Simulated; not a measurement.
# Co4B4Ho2, r2SCAN: a self-consistent calculation at fixed positions

Program: an electronic-structure code (development build), plane waves with its own PAW datasets. The cell matches entry 1510996 of the Crystallography Open Database, at 0.966 times its volume per atom.

## Input

Lengths are in Å, energies in eV and positions fractional. Keys for the starting density, mixing and convergence are left out.

```yaml
crystal:
  lattice:
    - [0.0, 3.51114441, 0.0]
    - [1.75557221, -1.75557221, 4.57268307]
    - [-3.51114441, 0.0, 9.14536615]
  atoms:
    - { symbol: Co, position: [0.125, 0.25, 0.625], spin: 3.0 }
    - { symbol: Co, position: [0.625, 0.25, 0.125], spin: -3.0 }
    - { symbol: Co, position: [0.375, 0.75, 0.875], spin: 3.0 }
    - { symbol: Co, position: [0.875, 0.75, 0.375], spin: -3.0 }
    - { symbol: B, position: [0.1875, 0.375, 0.1875] }
    - { symbol: B, position: [0.6875, 0.375, 0.6875] }
    - { symbol: B, position: [0.3125, 0.625, 0.3125] }
    - { symbol: B, position: [0.8125, 0.625, 0.8125] }
    - { symbol: Ho, position: [0.0, 0.0, 0.0], spin: 4.0 }
    - { symbol: Ho, position: [0.5, 0.0, 0.5], spin: -4.0 }
kpoints:
  mp_grid: { grid: [6, 6, 3], shift: [0.0, 0.0, 0.0] }
magnetization:
  spin_polarized: true
scf:
  occupations: { method: fermi_dirac }
hamiltonian:
  pseudopotentials: { kind: paw }
  xc: r2scan
basis:
  ecutwfc: 500
```

## Result

- Free energy: -43820.9888 eV per cell, -4382.0989 eV per atom (its zero depends on the PAW datasets)
- Energy extrapolated to zero smearing: -43820.9167 eV per cell
- Valence electrons: 122
- k-points at the start of the run: 56 (the crystal's symmetry wasn't imposed)
- Spin: collinear
- Total spin moment of the cell: about 0.0 μB

Electrons near each atom are the smooth valence density's integral over a sphere (radii in Å: Co 1.39, B 1.15, Ho 1.40). The spheres may overlap, only waves up to 11 Å⁻¹ are summed, and the values aren't ionic charges. The spin moments are the program's own, from other spheres that don't overlap.

| Atom | Electrons | Spin moment, μB |
|---|---|---|
| Co 1 | 17.41 | -0.06 |
| Co 2 | 17.41 | 0.06 |
| Co 3 | 17.41 | 0.06 |
| Co 4 | 17.41 | -0.06 |
| B 5 | 2.92 | 0.00 |
| B 6 | 2.92 | 0.00 |
| B 7 | 2.92 | 0.00 |
| B 8 | 2.92 | 0.00 |
| Ho 9 | 18.88 | 3.99 |
| Ho 10 | 18.88 | -3.99 |

Long-wave Fourier components of the smooth valence density, as its integral over the cell times exp(-iG·r), in electrons:

| h k l | d, Å | Re | Im |
|---|---|---|---|
| 0 1 2 | 4.573 | -25.7 | 0.00 |
| 0 0 2 | 3.278 | 24.0 | 0.00 |
| 0 1 0 | 3.278 | 24.0 | 0.00 |
| 1 -1 -1 | 3.278 | 24.0 | 0.00 |
| 1 0 1 | 3.278 | 24.0 | 0.00 |
| 1 -1 1 | 2.483 | -18.2 | 0.00 |
| 1 0 -1 | 2.483 | -18.2 | 0.00 |
| 0 1 4 | 2.302 | 23.8 | 0.00 |
| 1 -2 -3 | 2.302 | 23.8 | 0.00 |
| 0 2 2 | 2.302 | 23.8 | 0.00 |
| 1 1 3 | 2.302 | 23.8 | 0.00 |
| 0 2 4 | 2.286 | 60.5 | 0.00 |
| 1 0 3 | 2.182 | 61.4 | 0.00 |
| 1 -2 -1 | 2.182 | 61.4 | 0.00 |

This state isn't known to be the ground state. An open f shell has many self-consistent states, and a run often ends in a higher one.
